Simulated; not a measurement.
# O4Na2Tl2, r2SCAN: a self-consistent calculation at fixed positions

Program: an electronic-structure code (development build), plane waves with its own PAW datasets. The cell is strained, with displaced atoms. It was generated, and needn't be a real material. It carries a charge of -1 e.

## Input

Lengths are in Å, energies in eV and positions fractional. Keys for the starting density, mixing and convergence are left out.

```yaml
crystal:
  lattice:
    - [5.00289, 2.962848, -0.043116]
    - [-1.648502, 2.929718, -0.054467]
    - [-0.000246, -2.056544, 5.34545]
  atoms:
    - { symbol: O, position: [0.122336, 0.374026, 0.745799] }
    - { symbol: O, position: [0.624141, 0.876497, 0.749043] }
    - { symbol: O, position: [0.375693, 0.083344, 0.251909] }
    - { symbol: O, position: [0.863499, 0.59391, 0.252378] }
    - { symbol: Na, position: [0.244778, 0.76256, 0.483467] }
    - { symbol: Na, position: [0.762044, 0.214528, 0.498344] }
    - { symbol: Tl, position: [0.007269, 0.996735, 0.990598] }
    - { symbol: Tl, position: [0.4791, 0.533552, 0.986831] }
kpoints:
  mp_grid: { grid: [3, 6, 4], shift: [0.0, 0.5, 0.0] }
magnetization:
  spin_polarized: false
scf:
  occupations: { method: methfessel_paxton, width: 0.0302 }
  lower_state_search: "off"
hamiltonian:
  pseudopotentials: { kind: paw }
  xc: r2scan
total_charge: -1
basis:
  ecutwfc: 500
```

## Result

- Free energy: -28157.3963 eV per cell, -3519.6745 eV per atom (its zero depends on the PAW datasets)
- Energy extrapolated to zero smearing: -28157.3963 eV per cell
- Valence electrons: 69
- k-points at the start of the run: 36
- Spin: not polarised

Electrons near each atom are the smooth valence density's integral over a sphere (radii in Å: O 0.95, Na 1.40, Tl 1.40). The spheres may overlap, only waves up to 11 Å⁻¹ are summed, and the values aren't ionic charges.

| Atom | Electrons |
|---|---|
| O 1 | 5.70 |
| O 2 | 5.64 |
| O 3 | 5.69 |
| O 4 | 5.64 |
| Na 5 | 8.61 |
| Na 6 | 8.62 |
| Tl 7 | 11.39 |
| Tl 8 | 11.42 |

Long-wave Fourier components of the smooth valence density, as the integral over the cell of the density times exp(-iG·r), in electrons:

| h k l | d, Å | Re | Im |
|---|---|---|---|
| 1 0 0 | 5.703 | 0.69 | -1.49 |
| 0 0 1 | 5.309 | 4.26 | 0.50 |
| 1 0 -1 | 4.325 | -0.46 | -1.67 |
| 1 0 1 | 3.558 | -1.08 | -1.32 |
| 0 1 -1 | 3.234 | -2.63 | 1.97 |
| 0 1 0 | 3.173 | 2.43 | 2.03 |
| 1 1 -1 | 2.906 | 2.76 | -1.19 |
| 2 0 0 | 2.852 | -0.49 | 1.62 |
| 1 -1 0 | 2.825 | -1.87 | 3.05 |
| 2 0 -1 | 2.743 | 8.05 | -1.86 |
| 1 -1 1 | 2.728 | 7.49 | 3.56 |
| 1 1 0 | 2.723 | 8.44 | -2.28 |
| 0 0 2 | 2.654 | 7.92 | 3.10 |
| 1 0 -2 | 2.607 | -0.22 | -0.82 |

This state isn't known to be the ground state.
